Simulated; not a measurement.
# CuF6O2, PBE: a self-consistent calculation at fixed positions

Program: an electronic-structure code (development build), plane waves with its own PAW datasets. The cell is a known structure type with other elements put in, at an estimated volume. It was generated, and needn't be a real material.

## Input

Lengths are in Å, energies in eV and positions fractional. Keys for the starting density, mixing and convergence are left out.

```yaml
crystal:
  lattice:
    - [4.959978, 0.0, 0.0]
    - [1.058855, 4.899894, 0.0]
    - [0.030133, 1.000508, 4.918535]
  atoms:
    - { symbol: Cu, position: [0.0, 0.0, 0.0] }
    - { symbol: F, position: [0.08929, 0.23128, 0.68493] }
    - { symbol: F, position: [0.91071, 0.76872, 0.31507] }
    - { symbol: O, position: [0.5379, 0.57518, 0.55197] }
    - { symbol: O, position: [0.4621, 0.42482, 0.44803] }
    - { symbol: F, position: [0.22848, 0.6859, 0.90448] }
    - { symbol: F, position: [0.77152, 0.3141, 0.09552] }
    - { symbol: F, position: [0.29551, 0.05159, 0.19543] }
    - { symbol: F, position: [0.70449, 0.94841, 0.80457] }
kpoints:
  mp_grid: { grid: [4, 4, 4], shift: [0.5, 0.0, 0.5] }
magnetization:
  spin_polarized: true
  magnetic_field: 351.13
scf:
  occupations: { method: fermi_dirac }
hamiltonian:
  pseudopotentials: { kind: paw }
  xc: pbe
basis:
  ecutwfc: 420
```

## Result

- Free energy: -12593.7416 eV per cell, -1399.3046 eV per atom (its zero depends on the PAW datasets)
- Energy extrapolated to zero smearing: -12593.6315 eV per cell
- Valence electrons: 73
- k-points at the start of the run: 32
- Spin: collinear
- Total spin moment of the cell: about 1.1 μB

Electrons near each atom are the smooth valence density's integral over a sphere (radii in Å: Cu 1.40, F 0.96, O 0.95). The spheres may overlap, only waves up to 11 Å⁻¹ are summed, and the values aren't ionic charges. The spin moments are the program's own, from other spheres that don't overlap.

| Atom | Electrons | Spin moment, μB |
|---|---|---|
| Cu 1 | 19.67 | 0.12 |
| F 2 | 6.53 | 0.01 |
| F 3 | 6.53 | 0.01 |
| O 4 | 6.04 | 0.25 |
| O 5 | 6.04 | 0.25 |
| F 6 | 6.53 | 0.00 |
| F 7 | 6.53 | 0.00 |
| F 8 | 6.54 | 0.00 |
| F 9 | 6.54 | 0.00 |

Long-wave Fourier components of the smooth valence density, as its integral over the cell times exp(-iG·r), in electrons:

| h k l | d, Å | Re | Im |
|---|---|---|---|
| 0 0 1 | 4.918 | 16.8 | 0.00 |
| 1 0 0 | 4.845 | 15.7 | 0.00 |
| 0 1 0 | 4.802 | 16.1 | 0.00 |
| 1 1 0 | 3.847 | 20.7 | 0.00 |
| 0 1 1 | 3.840 | 22.3 | 0.00 |
| 1 0 -1 | 3.517 | 18.5 | 0.00 |
| 1 0 1 | 3.389 | 20.1 | 0.00 |
| 1 1 1 | 3.242 | 15.3 | 0.00 |
| 0 1 -1 | 3.137 | 21.0 | 0.00 |
| 1 -1 0 | 3.095 | 19.1 | 0.00 |
| 1 1 -1 | 2.855 | 16.0 | 0.00 |
| 1 -1 -1 | 2.820 | 15.1 | 0.00 |
| 0 0 2 | 2.459 | 8.00 | 0.00 |
| 1 -1 1 | 2.457 | -21.0 | 0.00 |

This state isn't known to be the ground state.
